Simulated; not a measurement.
# Zr8B16, r2SCAN: a self-consistent calculation at fixed positions

Program: an electronic-structure code (development build), plane waves with its own PAW datasets. The cell is strained, with displaced atoms. It was generated, and needn't be a real material.

## Input

Lengths are in Å, energies in eV and positions fractional. Keys for the starting density, mixing and convergence are left out.

```yaml
crystal:
  lattice:
    - [4.690354, 2.750966, 0.130322]
    - [-3.101555, 5.458029, -0.035462]
    - [1.715784, -2.679385, 6.93761]
  atoms:
    - { symbol: Zr, position: [0.990449, 0.014451, 0.998694] }
    - { symbol: Zr, position: [0.003607, 0.472588, 0.994919] }
    - { symbol: Zr, position: [0.5123, 0.490174, 0.497355] }
    - { symbol: Zr, position: [0.529937, 0.7825, 0.993585] }
    - { symbol: Zr, position: [0.48845, 0.021337, 0.496629] }
    - { symbol: Zr, position: [0.499363, 0.264139, 0.011973] }
    - { symbol: Zr, position: [0.001554, 0.289374, 0.510859] }
    - { symbol: Zr, position: [0.979367, 0.739843, 0.482928] }
    - { symbol: B, position: [0.665423, 0.095207, 0.230634] }
    - { symbol: B, position: [0.647454, 0.625463, 0.253011] }
    - { symbol: B, position: [0.123463, 0.369237, 0.23804] }
    - { symbol: B, position: [0.136402, 0.623802, 0.737255] }
    - { symbol: B, position: [0.143829, 0.865429, 0.233022] }
    - { symbol: B, position: [0.209986, 0.13842, 0.715451] }
    - { symbol: B, position: [0.667113, 0.88616, 0.733915] }
    - { symbol: B, position: [0.634382, 0.368243, 0.725134] }
    - { symbol: B, position: [0.318462, 0.649646, 0.229552] }
    - { symbol: B, position: [0.315135, 0.117925, 0.284453] }
    - { symbol: B, position: [0.853278, 0.849957, 0.241112] }
    - { symbol: B, position: [0.875248, 0.13985, 0.77488] }
    - { symbol: B, position: [0.80345, 0.376975, 0.243372] }
    - { symbol: B, position: [0.854099, 0.603667, 0.719822] }
    - { symbol: B, position: [0.332206, 0.370487, 0.754503] }
    - { symbol: B, position: [0.322266, 0.882399, 0.761142] }
kpoints:
  mp_grid: { grid: [4, 3, 3], shift: [0.0, 0.0, 0.0] }
magnetization:
  spin_polarized: false
scf:
  occupations: { method: fermi_dirac }
  lower_state_search: "off"
hamiltonian:
  pseudopotentials: { kind: paw }
  xc: r2scan
basis:
  ecutwfc: 500
```

## Result

- Free energy: -36080.2182 eV per cell, -1503.3424 eV per atom (its zero depends on the PAW datasets)
- Energy extrapolated to zero smearing: -36080.1726 eV per cell
- Valence electrons: 144
- k-points at the start of the run: 19
- Spin: not polarised

Electrons near each atom are the smooth valence density's integral over a sphere (radii in Å: Zr 1.40, B 1.15). The spheres may overlap, only waves up to 11 Å⁻¹ are summed, and the values aren't ionic charges.

| Atom | Electrons |
|---|---|
| Zr 1 | 10.59 |
| Zr 2 | 10.62 |
| Zr 3 | 10.51 |
| Zr 4 | 10.46 |
| Zr 5 | 10.71 |
| Zr 6 | 10.45 |
| Zr 7 | 10.74 |
| Zr 8 | 10.53 |
| B 9 | 3.31 |
| B 10 | 3.36 |
| B 11 | 3.25 |
| B 12 | 3.45 |
| B 13 | 3.64 |
| B 14 | 3.62 |
| B 15 | 3.14 |
| B 16 | 3.32 |
| B 17 | 3.29 |
| B 18 | 3.28 |
| B 19 | 3.45 |
| B 20 | 3.20 |
| B 21 | 3.51 |
| B 22 | 3.59 |
| B 23 | 3.68 |
| B 24 | 3.14 |

Long-wave Fourier components of the smooth valence density, as its integral over the cell times exp(-iG·r), in electrons:

| h k l | d, Å | Re | Im |
|---|---|---|---|
| 0 0 1 | 6.913 | -0.48 | -0.81 |
| 0 1 -1 | 5.741 | 2.13 | 0.08 |
| 0 1 0 | 5.690 | -1.80 | -4.26 |
| 1 0 0 | 5.432 | 1.30 | 2.57 |
| 1 0 1 | 4.375 | 1.74 | 1.04 |
| 1 0 -1 | 4.175 | -0.52 | 0.81 |
| 1 1 0 | 3.995 | -6.56 | -0.63 |
| 1 -1 1 | 3.960 | -0.80 | 7.01 |
| 1 1 -1 | 3.932 | 1.38 | 0.82 |
| 1 -1 0 | 3.867 | -0.92 | -1.66 |
| 0 1 -2 | 3.736 | 1.98 | -5.10 |
| 0 1 1 | 3.694 | 5.50 | -1.09 |
| 0 0 2 | 3.457 | 29.0 | -1.64 |
| 0 2 -1 | 3.138 | -0.20 | 2.97 |

This state isn't known to be the ground state.
